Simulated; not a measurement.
# Sc2Au2, a composed functional: a self-consistent calculation at fixed positions

Program: an electronic-structure code (development build), plane waves with its own PAW datasets. The cell is strained, with displaced atoms. It was generated, and needn't be a real material.

## Input

Lengths are in Å, energies in eV and positions fractional. Keys for the starting density, mixing and convergence are left out.

```yaml
crystal:
  lattice:
    - [3.355134, -0.002029, -3.355009]
    - [-0.003858, 3.369973, -0.001829]
    - [3.368193, -0.005687, 3.368068]
  atoms:
    - { symbol: Sc, position: [0.012998, 0.502163, 0.498758] }
    - { symbol: Sc, position: [0.511551, 0.46121, 0.061474] }
    - { symbol: Au, position: [0.001465, 0.95565, 0.986537] }
    - { symbol: Au, position: [0.476607, 0.9852, 0.488136] }
kpoints:
  mp_grid: { grid: [4, 5, 4], shift: [0.5, 0.0, 0.0] }
magnetization:
  spin_polarized: false
scf:
  occupations: { method: fermi_dirac }
  lower_state_search: "off"
hamiltonian:
  pseudopotentials: { kind: paw }
  xc: { exchange: slater, correlation: pbe }
basis:
  ecutwfc: 420
```

## Result

- Free energy: -29681.4491 eV per cell, -7420.3623 eV per atom (its zero depends on the PAW datasets)
- Energy extrapolated to zero smearing: -29681.4060 eV per cell
- Valence electrons: 60
- k-points at the start of the run: 40
- Spin: not polarised

Electrons near each atom are the smooth valence density's integral over a sphere (radii in Å: Sc 1.40, Au 1.40). The spheres may overlap, only waves up to 11 Å⁻¹ are summed, and the values aren't ionic charges.

| Atom | Electrons |
|---|---|
| Sc 1 | 9.57 |
| Sc 2 | 9.62 |
| Au 3 | 17.89 |
| Au 4 | 17.95 |

Long-wave Fourier components of the smooth valence density, as its integral over the cell times exp(-iG·r), in electrons:

| h k l | d, Å | Re | Im |
|---|---|---|---|
| 0 0 1 | 4.763 | -0.63 | -3.13 |
| 1 0 0 | 4.745 | 0.17 | -2.49 |
| 0 1 0 | 3.370 | 11.5 | 3.17 |
| 1 0 1 | 3.362 | 12.3 | 7.41 |
| 1 0 -1 | 3.361 | 12.2 | -1.80 |
| 0 1 -1 | 2.754 | 0.92 | -1.63 |
| 1 -1 0 | 2.749 | -0.69 | -5.03 |
| 0 1 1 | 2.748 | -0.48 | 2.78 |
| 1 1 0 | 2.746 | -0.13 | 1.88 |
| 1 -1 1 | 2.383 | 26.6 | -4.18 |
| 0 0 2 | 2.382 | 26.4 | -0.51 |
| 1 1 -1 | 2.381 | 27.0 | 5.27 |
| 1 -1 -1 | 2.379 | 27.3 | -3.50 |
| 1 1 1 | 2.377 | 26.8 | 4.43 |

This state isn't known to be the ground state.
